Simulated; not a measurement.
# CdNb2, a composed functional: a self-consistent calculation at fixed positions

Program: an electronic-structure code (development build), plane waves with its own PAW datasets. The cell is a known structure type with other elements put in, at an estimated volume. It was generated, and needn't be a real material.

## Input

Lengths are in Å, energies in eV and positions fractional. Keys for the starting density, mixing and convergence are left out.

```yaml
crystal:
  lattice:
    - [1.70294, 2.949579, 0.0]
    - [-1.70294, 2.949579, 0.0]
    - [0.0, -1.966383, 5.366055]
  atoms:
    - { symbol: Cd, position: [0.0, 0.0, 0.0] }
    - { symbol: Nb, position: [0.25, 0.25, 0.75] }
    - { symbol: Nb, position: [0.75, 0.75, 0.25] }
kpoints:
  mp_grid: { grid: [4, 4, 2], shift: [0, 0, 0] }
magnetization:
  spin_polarized: false
scf:
  occupations: { method: cold, width: 0.0839 }
hamiltonian:
  pseudopotentials: { kind: paw }
  xc:
    exchange: pbe
    correlation: pbe
    exx: { coeff: 0.245, omega: 0.114 }
basis:
  ecutwfc: 420
```

## Result

The hybrid ran on the mesh above. Its free energy and density were then corrected to a 6×6×4 mesh, by adding the change that a PBE run showed between the two meshes.

- Free energy: -17358.4313 eV per cell, -5786.1438 eV per atom (its zero depends on the PAW datasets)
- Valence electrons: 46
- k-points at the start of the run: 14
- Spin: not polarised

Electrons near each atom are the smooth valence density's integral over a sphere (radii in Å: Cd 1.40, Nb 1.40). The spheres may overlap, only waves up to 11 Å⁻¹ are summed, and the values aren't ionic charges.

| Atom | Electrons |
|---|---|
| Cd 1 | 20.25 |
| Nb 2 | 11.54 |
| Nb 3 | 11.54 |

Long-wave Fourier components of the smooth valence density, as its integral over the cell times exp(-iG·r), in electrons:

| h k l | d, Å | Re | Im |
|---|---|---|---|
| 0 0 1 | 5.366 | 17.4 | 0.00 |
| 0 1 0 | 2.901 | 13.1 | 0.00 |
| 1 0 0 | 2.901 | 13.1 | 0.00 |
| 1 1 -1 | 2.901 | 13.1 | 0.00 |
| 0 1 -1 | 2.769 | 0.47 | 0.00 |
| 1 0 -1 | 2.769 | 0.47 | 0.00 |
| 1 1 0 | 2.769 | 0.47 | 0.00 |
| 0 0 2 | 2.683 | 0.66 | 0.00 |
| 0 1 1 | 2.379 | 20.9 | 0.00 |
| 1 0 1 | 2.379 | 20.9 | 0.00 |
| 1 1 -2 | 2.379 | 20.9 | 0.00 |
| 0 1 -2 | 2.175 | 9.94 | 0.00 |
| 1 1 1 | 2.175 | 9.96 | 0.00 |
| 1 0 -2 | 2.175 | 9.94 | 0.00 |

This state isn't known to be the ground state.
